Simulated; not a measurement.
# Ca2TiSiAu6, ωPBEh: a self-consistent calculation at fixed positions

Program: an electronic-structure code (development build), plane waves with its own PAW datasets. The cell is a known structure type with other elements put in, at an estimated volume. It was generated, and needn't be a real material.

## Input

Lengths are in Å, energies in eV and positions fractional. Keys for the starting density, mixing and convergence are left out.

```yaml
crystal:
  lattice:
    - [0.0, 4.357137, 4.357137]
    - [4.357137, 0.0, 4.357137]
    - [4.357137, 4.357137, 0.0]
  atoms:
    - { symbol: Ca, position: [0.25, 0.25, 0.25] }
    - { symbol: Ca, position: [0.75, 0.75, 0.75] }
    - { symbol: Ti, position: [0.5, 0.5, 0.5] }
    - { symbol: Si, position: [0.0, 0.0, 0.0] }
    - { symbol: Au, position: [0.7628, 0.2372, 0.2372] }
    - { symbol: Au, position: [0.2372, 0.7628, 0.2372] }
    - { symbol: Au, position: [0.2372, 0.7628, 0.7628] }
    - { symbol: Au, position: [0.7628, 0.2372, 0.7628] }
    - { symbol: Au, position: [0.2372, 0.2372, 0.7628] }
    - { symbol: Au, position: [0.7628, 0.7628, 0.2372] }
kpoints:
  mp_grid: { grid: [2, 2, 2], shift: [0, 0, 0] }
magnetization:
  spin_polarized: false
scf:
  occupations: { method: fermi_dirac }
hamiltonian:
  pseudopotentials: { kind: paw }
  xc: wpbeh
basis:
  ecutwfc: 420
```

## Result

The hybrid ran on the mesh above. Its free energy and density were then corrected to a 4×4×4 mesh, by adding the change that a PBE run showed between the two meshes.

- Free energy: -85609.7469 eV per cell, -8560.9747 eV per atom (its zero depends on the PAW datasets)
- Valence electrons: 150
- k-points at the start of the run: 3
- Spin: not polarised

Electrons near each atom are the smooth valence density's integral over a sphere (radii in Å: Ca 1.40, Ti 1.40, Si 1.40, Au 1.40). The spheres may overlap, only waves up to 11 Å⁻¹ are summed, and the values aren't ionic charges.

| Atom | Electrons |
|---|---|
| Ca 1 | 8.53 |
| Ca 2 | 8.53 |
| Ti 3 | 12.49 |
| Si 4 | 7.52 |
| Au 5 | 18.42 |
| Au 6 | 18.42 |
| Au 7 | 18.42 |
| Au 8 | 18.42 |
| Au 9 | 18.42 |
| Au 10 | 18.42 |

Long-wave Fourier components of the smooth valence density, as its integral over the cell times exp(-iG·r), in electrons:

| h k l | d, Å | Re | Im |
|---|---|---|---|
| 0 0 1 | 5.031 | 0.32 | 0.00 |
| 0 1 0 | 5.031 | 0.32 | 0.00 |
| 1 0 0 | 5.031 | 0.32 | 0.00 |
| 1 1 1 | 5.031 | 0.32 | 0.00 |
| 0 1 1 | 4.357 | 27.2 | 0.00 |
| 1 0 1 | 4.357 | 27.2 | 0.00 |
| 1 1 0 | 4.357 | 27.2 | 0.00 |
| 0 1 -1 | 3.081 | -3.32 | 0.00 |
| 1 0 -1 | 3.081 | -3.32 | 0.00 |
| 1 1 2 | 3.081 | -3.32 | 0.00 |
| 1 2 1 | 3.081 | -3.32 | 0.00 |
| 1 -1 0 | 3.081 | -3.32 | 0.00 |
| 2 1 1 | 3.081 | -3.32 | 0.00 |
| 1 1 -1 | 2.627 | -7.36 | 0.00 |

This state isn't known to be the ground state.
